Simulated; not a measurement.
# Ge2ThRu2, a composed functional +U: a self-consistent calculation at fixed positions

Program: an electronic-structure code (development build), plane waves with its own PAW datasets. The cell is strained, with displaced atoms. It was generated, and needn't be a real material.

## Input

Lengths are in Å, energies in eV and positions fractional. Keys for the starting density, mixing and convergence are left out.

```yaml
crystal:
  lattice:
    - [-0.0388, 4.227979, 0.021921]
    - [4.254415, -0.0388, 0.015733]
    - [2.089466, 2.069033, -5.016633]
  atoms:
    - { symbol: Ge, position: [0.376977, 0.404378, 0.215169] }
    - { symbol: Ge, position: [0.642249, 0.634597, 0.721175] }
    - { symbol: Th, position: [0.013529, 0.011069, 0.012706] }
    - { symbol: Ru, position: [0.755486, 0.246212, 0.491233] }
    - { symbol: Ru, position: [0.245006, 0.774743, 0.49216] }
kpoints:
  mp_grid: { grid: [5, 5, 4], shift: [0.5, 0.5, 0.5] }
magnetization:
  spin_polarized: false
scf:
  occupations: { method: fermi_dirac }
  lower_state_search: "off"
hamiltonian:
  pseudopotentials: { kind: paw }
  xc: { exchange: r2scan, correlation: pbesol }
  hubbard:
    projectors: all-electron-ortho-atomic
    sites: [{ species: Ru, l: d, u: 1.63, j: 0.68 }]
basis:
  ecutwfc: 500
```

## Result

- Free energy: -33674.9721 eV per cell, -6734.9944 eV per atom (its zero depends on the PAW datasets)
- Energy extrapolated to zero smearing: -33674.9298 eV per cell
- Valence electrons: 72
- k-points at the start of the run: 50
- Spin: not polarised

Electrons near each atom are the smooth valence density's integral over a sphere (radii in Å: Ge 1.40, Th 1.40, Ru 1.40). The spheres may overlap, only waves up to 11 Å⁻¹ are summed, and the values aren't ionic charges.

| Atom | Electrons |
|---|---|
| Ge 1 | 13.46 |
| Ge 2 | 13.64 |
| Th 3 | 8.49 |
| Ru 4 | 15.42 |
| Ru 5 | 15.42 |

Eigenvalues of the Hubbard occupation matrices (for one spin):

- Ru 4 4d: 0.63 0.74 0.75 0.79 0.83
- Ru 5 4d: 0.63 0.74 0.75 0.79 0.83

Long-wave Fourier components of the smooth valence density, as the integral over the cell of the density times exp(-iG·r), in electrons:

| h k l | d, Å | Re | Im |
|---|---|---|---|
| 0 0 1 | 5.035 | -18.5 | -1.92 |
| 0 1 0 | 3.929 | -8.45 | 1.46 |
| 1 0 0 | 3.912 | -8.19 | 0.37 |
| 0 1 1 | 3.908 | -11.3 | -2.00 |
| 1 0 1 | 3.884 | -11.4 | -3.32 |
| 1 -1 0 | 3.026 | 3.71 | -0.12 |
| 1 1 1 | 2.971 | 3.59 | -0.25 |
| 0 1 -1 | 2.645 | 12.3 | -3.48 |
| 1 0 -1 | 2.642 | 14.8 | -3.34 |
| 0 1 2 | 2.626 | 16.7 | 2.98 |
| 1 0 2 | 2.616 | 13.9 | 3.20 |
| 1 -1 -1 | 2.596 | 17.7 | 0.59 |
| 1 -1 1 | 2.591 | 21.3 | 2.28 |
| 1 1 0 | 2.573 | 19.3 | -1.55 |

This state isn't known to be the ground state.
